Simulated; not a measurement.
# AlP, PBE: a self-consistent calculation at fixed positions

Program: an electronic-structure code (development build), plane waves with its own PAW datasets. The cell is a known structure type with other elements put in, then strained and with its atoms displaced. It was generated, and needn't be a real material.

## Input

Lengths are in Å, energies in eV and positions fractional. Keys for the starting density, mixing and convergence are left out.

```yaml
crystal:
  lattice:
    - [-0.009753, 2.658024, 2.744474]
    - [2.739203, -0.02933, 2.76405]
    - [2.697852, 2.63625, 0.012021]
  atoms:
    - { symbol: Al, position: [0.980105, 0.020716, 0.991817] }
    - { symbol: P, position: [0.28526, 0.2485, 0.240459] }
kpoints:
  mp_grid: { grid: [6, 6, 6], shift: [0.0, 0.5, 0.5] }
magnetization:
  spin_polarized: false
scf:
  occupations: { method: fermi_dirac }
  lower_state_search: "off"
hamiltonian:
  pseudopotentials: { kind: paw }
  xc: pbe
basis:
  ecutwfc: 420
```

## Result

- Free energy: -1294.2073 eV per cell, -647.1037 eV per atom (its zero depends on the PAW datasets)
- Energy extrapolated to zero smearing: -1294.2073 eV per cell
- Valence electrons: 8
- k-points at the start of the run: 108
- Spin: not polarised

Electrons near each atom are the smooth valence density's integral over a sphere (radii in Å: Al 1.40, P 1.39). The spheres may overlap, only waves up to 11 Å⁻¹ are summed, and the values aren't ionic charges.

| Atom | Electrons |
|---|---|
| Al 1 | 2.40 |
| P 2 | 4.82 |

Long-wave Fourier components of the smooth valence density, as its integral over the cell times exp(-iG·r), in electrons:

| h k l | d, Å | Re | Im |
|---|---|---|---|
| 0 1 0 | 3.164 | 0.63 | -2.18 |
| 1 0 0 | 3.135 | 0.11 | -1.96 |
| 1 1 1 | 3.118 | 0.88 | 2.03 |
| 0 0 1 | 3.101 | 0.68 | -1.98 |
| 1 1 0 | 2.748 | -1.14 | 0.31 |
| 0 1 1 | 2.723 | -1.14 | -0.13 |
| 1 0 1 | 2.661 | -1.06 | 0.28 |
| 1 2 1 | 1.946 | 0.16 | -0.03 |
| 1 0 -1 | 1.923 | 0.00 | -0.05 |
| 1 -1 0 | 1.922 | 0.04 | -0.07 |
| 0 1 -1 | 1.914 | 0.09 | 0.01 |
| 2 1 1 | 1.909 | 0.01 | -0.08 |
| 1 1 2 | 1.885 | 0.05 | -0.02 |
| 1 2 0 | 1.660 | -0.20 | -0.10 |

This state isn't known to be the ground state.
